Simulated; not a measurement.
# Al3NF3, a composed functional: a self-consistent calculation at fixed positions

Program: an electronic-structure code (development build), plane waves with its own PAW datasets. The cell is a known structure type with other elements put in, then strained and with its atoms displaced. It was generated, and needn't be a real material.

## Input

Lengths are in Å, energies in eV and positions fractional. Keys for the starting density, mixing and convergence are left out.

```yaml
crystal:
  lattice:
    - [4.034409, -0.008744, 0.015663]
    - [-0.008744, 4.045249, 0.003903]
    - [0.015663, 0.003903, 4.045161]
  atoms:
    - { symbol: Al, position: [0.011482, 0.475459, 0.459201] }
    - { symbol: Al, position: [0.519841, 0.972402, 0.480575] }
    - { symbol: Al, position: [0.514637, 0.487673, 0.026903] }
    - { symbol: "N", position: [0.564933, 0.523726, 0.475608] }
    - { symbol: F, position: [0.476751, 0.963393, 0.044971] }
    - { symbol: F, position: [0.982843, 0.483015, 0.007899] }
    - { symbol: F, position: [0.014412, 0.995775, 0.470492] }
kpoints:
  mp_grid: { grid: [5, 5, 5], shift: [0.0, 0.5, 0.5] }
magnetization:
  spin_polarized: false
scf:
  occupations: { method: methfessel_paxton, width: 0.0219 }
  lower_state_search: "off"
hamiltonian:
  pseudopotentials: { kind: paw }
  xc:
    exchange: { pbe: { weight: 1.0, kappa: 1.017, mu: 0.1796 } }
    correlation: pbesol
basis:
  ecutwfc: 420
```

## Result

- Free energy: -4403.5170 eV per cell, -629.0739 eV per atom (its zero depends on the PAW datasets)
- Energy extrapolated to zero smearing: -4403.5171 eV per cell
- Valence electrons: 35
- k-points at the start of the run: 63
- Spin: not polarised

Electrons near each atom are the smooth valence density's integral over a sphere (radii in Å: Al 1.40, N 1.02, F 0.96). The spheres may overlap, only waves up to 11 Å⁻¹ are summed, and the values aren't ionic charges.

| Atom | Electrons |
|---|---|
| Al 1 | 3.47 |
| Al 2 | 3.56 |
| Al 3 | 3.34 |
| N 4 | 5.28 |
| F 5 | 6.84 |
| F 6 | 6.83 |
| F 7 | 6.81 |

Long-wave Fourier components of the smooth valence density, as its integral over the cell times exp(-iG·r), in electrons:

| h k l | d, Å | Re | Im |
|---|---|---|---|
| 0 1 0 | 4.045 | 0.62 | 1.38 |
| 0 0 1 | 4.045 | 0.65 | -4.26 |
| 1 0 0 | 4.034 | 1.01 | 0.95 |
| 1 0 1 | 2.868 | -2.18 | -0.36 |
| 0 1 1 | 2.863 | -2.01 | -1.54 |
| 1 -1 0 | 2.863 | -2.26 | -0.95 |
| 0 1 -1 | 2.858 | -2.91 | 1.26 |
| 1 1 0 | 2.850 | -2.33 | -5.18 |
| 1 0 -1 | 2.845 | -2.12 | -1.80 |
| 1 -1 1 | 2.341 | -16.0 | 1.78 |
| 1 1 1 | 2.338 | -16.1 | -0.61 |
| 1 -1 -1 | 2.332 | -15.8 | 1.32 |
| 1 1 -1 | 2.322 | -14.3 | -1.01 |
| 0 2 0 | 2.023 | 13.5 | 2.14 |

This state isn't known to be the ground state.
